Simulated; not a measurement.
# SbMg2, PBE: a self-consistent calculation at fixed positions

Program: an electronic-structure code (development build), plane waves with its own PAW datasets. The cell is a known structure type with other elements put in, at an estimated volume. It was generated, and needn't be a real material.

## Input

Lengths are in Å, energies in eV and positions fractional. Keys for the starting density, mixing and convergence are left out.

```yaml
crystal:
  lattice:
    - [0.0, 3.367218, 3.367218]
    - [3.367218, 0.0, 3.367218]
    - [3.367218, 3.367218, 0.0]
  atoms:
    - { symbol: Sb, position: [0.0, 0.0, 0.0] }
    - { symbol: Mg, position: [0.25, 0.25, 0.25] }
    - { symbol: Mg, position: [0.75, 0.75, 0.75] }
kpoints:
  mp_grid: { grid: [5, 5, 5], shift: [0.0, 0.0, 0.0] }
magnetization:
  spin_polarized: false
scf:
  occupations: { method: fermi_dirac }
  lower_state_search: "off"
hamiltonian:
  pseudopotentials: { kind: paw }
  xc: pbe
basis:
  ecutwfc: 420
```

## Result

- Free energy: -10332.6289 eV per cell, -3444.2096 eV per atom (its zero depends on the PAW datasets)
- Energy extrapolated to zero smearing: -10332.5969 eV per cell
- Valence electrons: 35
- k-points at the start of the run: 10
- Spin: not polarised

Electrons near each atom are the smooth valence density's integral over a sphere (radii in Å: Sb 1.40, Mg 1.40). The spheres may overlap, only waves up to 11 Å⁻¹ are summed, and the values aren't ionic charges.

| Atom | Electrons |
|---|---|
| Sb 1 | 13.27 |
| Mg 2 | 8.90 |
| Mg 3 | 8.90 |

Long-wave Fourier components of the smooth valence density, as its integral over the cell times exp(-iG·r), in electrons:

| h k l | d, Å | Re | Im |
|---|---|---|---|
| 0 0 1 | 3.888 | 10.7 | 0.00 |
| 0 1 0 | 3.888 | 10.7 | 0.00 |
| 1 0 0 | 3.888 | 10.7 | 0.00 |
| 1 1 1 | 3.888 | 10.7 | 0.00 |
| 0 1 1 | 3.367 | -5.06 | 0.00 |
| 1 0 1 | 3.367 | -5.06 | 0.00 |
| 1 1 0 | 3.367 | -5.06 | 0.00 |
| 0 1 -1 | 2.381 | 19.8 | 0.00 |
| 1 0 -1 | 2.381 | 19.8 | 0.00 |
| 1 1 2 | 2.381 | 19.8 | 0.00 |
| 1 2 1 | 2.381 | 19.8 | 0.00 |
| 1 -1 0 | 2.381 | 19.8 | 0.00 |
| 2 1 1 | 2.381 | 19.8 | 0.00 |
| 0 1 2 | 2.030 | 5.86 | 0.00 |

This state isn't known to be the ground state.
